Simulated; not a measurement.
# Br4S4, PBE: a self-consistent calculation at fixed positions

Program: an electronic-structure code (development build), plane waves with its own PAW datasets. The cell matches entry 7222753 of the Crystallography Open Database, at 0.989 times its volume per atom.

## Input

Lengths are in Å, energies in eV and positions fractional. Keys for the starting density, mixing and convergence are left out.

```yaml
crystal:
  lattice:
    - [-13.440214, 0.0, 0.0]
    - [0.0, -3.381474, 2.612821]
    - [0.0, 3.381474, 2.612821]
  atoms:
    - { symbol: Br, position: [0.83814, 0.94333, 0.05667] }
    - { symbol: Br, position: [0.16186, 0.05667, 0.94333] }
    - { symbol: Br, position: [0.66186, 0.44333, 0.55667] }
    - { symbol: Br, position: [0.33814, 0.55667, 0.44333] }
    - { symbol: S, position: [0.9532, 0.1903, 0.4087] }
    - { symbol: S, position: [0.0468, 0.4087, 0.1903] }
    - { symbol: S, position: [0.5468, 0.6903, 0.9087] }
    - { symbol: S, position: [0.4532, 0.9087, 0.6903] }
kpoints:
  mp_grid: { grid: [2, 4, 4], shift: [0.0, 0.5, 0.5] }
magnetization:
  spin_polarized: false
scf:
  occupations: { method: fermi_dirac }
  lower_state_search: "off"
hamiltonian:
  pseudopotentials: { kind: paw }
  xc: pbe
basis:
  ecutwfc: 420
```

## Result

- Free energy: -14741.0158 eV per cell, -1842.6270 eV per atom (its zero depends on the PAW datasets)
- Energy extrapolated to zero smearing: -14741.0157 eV per cell
- Valence electrons: 52
- k-points at the start of the run: 12
- Spin: not polarised

Electrons near each atom are the smooth valence density's integral over a sphere (radii in Å: Br 1.40, S 1.32). The spheres may overlap, only waves up to 11 Å⁻¹ are summed, and the values aren't ionic charges.

| Atom | Electrons |
|---|---|
| Br 1 | 6.07 |
| Br 2 | 6.07 |
| Br 3 | 6.07 |
| Br 4 | 6.07 |
| S 5 | 5.51 |
| S 6 | 5.51 |
| S 7 | 5.51 |
| S 8 | 5.51 |

Long-wave Fourier components of the smooth valence density, as its integral over the cell times exp(-iG·r), in electrons:

| h k l | d, Å | Re | Im |
|---|---|---|---|
| 2 0 0 | 6.720 | 6.22 | 0.00 |
| 1 0 1 | 3.952 | 4.82 | -10.1 |
| 1 0 -1 | 3.952 | 4.82 | 10.1 |
| 1 1 0 | 3.952 | 4.82 | -10.1 |
| 1 -1 0 | 3.952 | 4.82 | 10.1 |
| 2 0 1 | 3.522 | 3.12 | -4.03 |
| 2 0 -1 | 3.522 | -3.12 | -4.03 |
| 2 1 0 | 3.522 | -3.12 | 4.03 |
| 2 -1 0 | 3.522 | 3.12 | 4.03 |
| 0 1 -1 | 3.381 | 12.6 | 0.00 |
| 4 0 0 | 3.360 | -3.54 | 0.00 |
| 1 1 -1 | 3.279 | -10.4 | 0.00 |
| 1 -1 1 | 3.279 | 10.4 | 0.00 |
| 3 0 1 | 3.039 | -12.3 | -4.79 |

This state isn't known to be the ground state.
